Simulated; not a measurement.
# Zr8O15, PBE: a self-consistent calculation at fixed positions

Program: an electronic-structure code (development build), plane waves with its own PAW datasets. The cell is a crystal's, with a point defect. It was generated, and needn't be a real material.

## Input

Lengths are in Å, energies in eV and positions fractional. Keys for the starting density, mixing and convergence are left out.

```yaml
crystal:
  lattice:
    - [0.0, 5.14741771, 5.14741771]
    - [5.14741771, 0.0, 5.14741771]
    - [5.14741771, 5.14741771, 0.0]
  atoms:
    - { symbol: Zr, position: [0.0, 0.0, 0.0], spin: 0.25 }
    - { symbol: Zr, position: [0.0, 0.0, 0.5], spin: 0.25 }
    - { symbol: Zr, position: [0.0, 0.5, 0.0], spin: 0.25 }
    - { symbol: Zr, position: [0.0, 0.5, 0.5] }
    - { symbol: Zr, position: [0.5, 0.0, 0.0], spin: 0.25 }
    - { symbol: Zr, position: [0.5, 0.0, 0.5] }
    - { symbol: Zr, position: [0.5, 0.5, 0.0] }
    - { symbol: Zr, position: [0.5, 0.5, 0.5] }
    - { symbol: O, position: [0.125, 0.125, 0.125] }
    - { symbol: O, position: [0.125, 0.125, 0.625] }
    - { symbol: O, position: [0.125, 0.625, 0.125] }
    - { symbol: O, position: [0.125, 0.625, 0.625] }
    - { symbol: O, position: [0.625, 0.125, 0.125] }
    - { symbol: O, position: [0.625, 0.125, 0.625] }
    - { symbol: O, position: [0.625, 0.625, 0.125] }
    - { symbol: O, position: [0.625, 0.625, 0.625] }
    - { symbol: O, position: [0.375, 0.375, 0.375] }
    - { symbol: O, position: [0.375, 0.375, 0.875] }
    - { symbol: O, position: [0.375, 0.875, 0.375] }
    - { symbol: O, position: [0.375, 0.875, 0.875] }
    - { symbol: O, position: [0.875, 0.375, 0.375] }
    - { symbol: O, position: [0.875, 0.375, 0.875] }
    - { symbol: O, position: [0.875, 0.875, 0.375] }
kpoints:
  mp_grid: { grid: [3, 3, 3], shift: [0.0, 0.0, 0.0] }
magnetization:
  spin_polarized: true
scf:
  occupations: { method: fermi_dirac }
hamiltonian:
  pseudopotentials: { kind: paw }
  xc: pbe
basis:
  ecutwfc: 420
total_charge: 1
```

## Result

- Free energy: -42033.2602 eV per cell, -1827.5331 eV per atom (its zero depends on the PAW datasets)
- Energy extrapolated to zero smearing: -42033.2555 eV per cell
- Valence electrons: 185
- k-points at the start of the run: 4
- Spin: collinear
- Total spin moment of the cell: about 1.0 μB

Electrons near each atom are the smooth valence density's integral over a sphere (radii in Å: Zr 1.40, O 0.95). The spheres may overlap, only waves up to 11 Å⁻¹ are summed, and the values aren't ionic charges. The spin moments are the program's own, from other spheres that don't overlap.

| Atom | Electrons | Spin moment, μB |
|---|---|---|
| Zr 1 | 9.98 | 0.04 |
| Zr 2 | 9.98 | 0.04 |
| Zr 3 | 9.98 | 0.04 |
| Zr 4 | 10.02 | 0.00 |
| Zr 5 | 9.98 | 0.04 |
| Zr 6 | 10.02 | 0.00 |
| Zr 7 | 10.02 | 0.00 |
| Zr 8 | 10.02 | 0.00 |
| O 9 | 5.73 | 0.06 |
| O 10 | 5.75 | 0.02 |
| O 11 | 5.75 | 0.02 |
| O 12 | 5.75 | 0.02 |
| O 13 | 5.75 | 0.02 |
| O 14 | 5.75 | 0.02 |
| O 15 | 5.75 | 0.02 |
| O 16 | 5.75 | 0.00 |
| O 17 | 5.76 | 0.01 |
| O 18 | 5.75 | 0.00 |
| O 19 | 5.75 | 0.00 |
| O 20 | 5.75 | 0.00 |
| O 21 | 5.75 | 0.00 |
| O 22 | 5.75 | 0.00 |
| O 23 | 5.75 | 0.00 |

Long-wave Fourier components of the smooth valence density, as its integral over the cell times exp(-iG·r), in electrons:

| h k l | d, Å | Re | Im |
|---|---|---|---|
| 0 0 1 | 5.944 | -4.02 | -3.99 |
| 0 1 0 | 5.944 | -4.02 | -3.99 |
| 1 0 0 | 5.944 | -4.02 | -3.99 |
| 1 1 1 | 5.944 | 4.02 | -3.99 |
| 0 1 1 | 5.147 | 0.00 | -5.58 |
| 1 0 1 | 5.147 | 0.00 | -5.58 |
| 1 1 0 | 5.147 | 0.00 | -5.58 |
| 0 1 -1 | 3.640 | -5.02 | 0.00 |
| 1 0 -1 | 3.640 | -5.02 | 0.00 |
| 1 1 2 | 3.640 | 5.02 | 0.00 |
| 1 -1 0 | 3.640 | -5.02 | 0.00 |
| 1 2 1 | 3.640 | 5.02 | 0.00 |
| 2 1 1 | 3.640 | 5.02 | 0.00 |
| 0 1 2 | 3.104 | 3.30 | -3.25 |

This state isn't known to be the ground state.
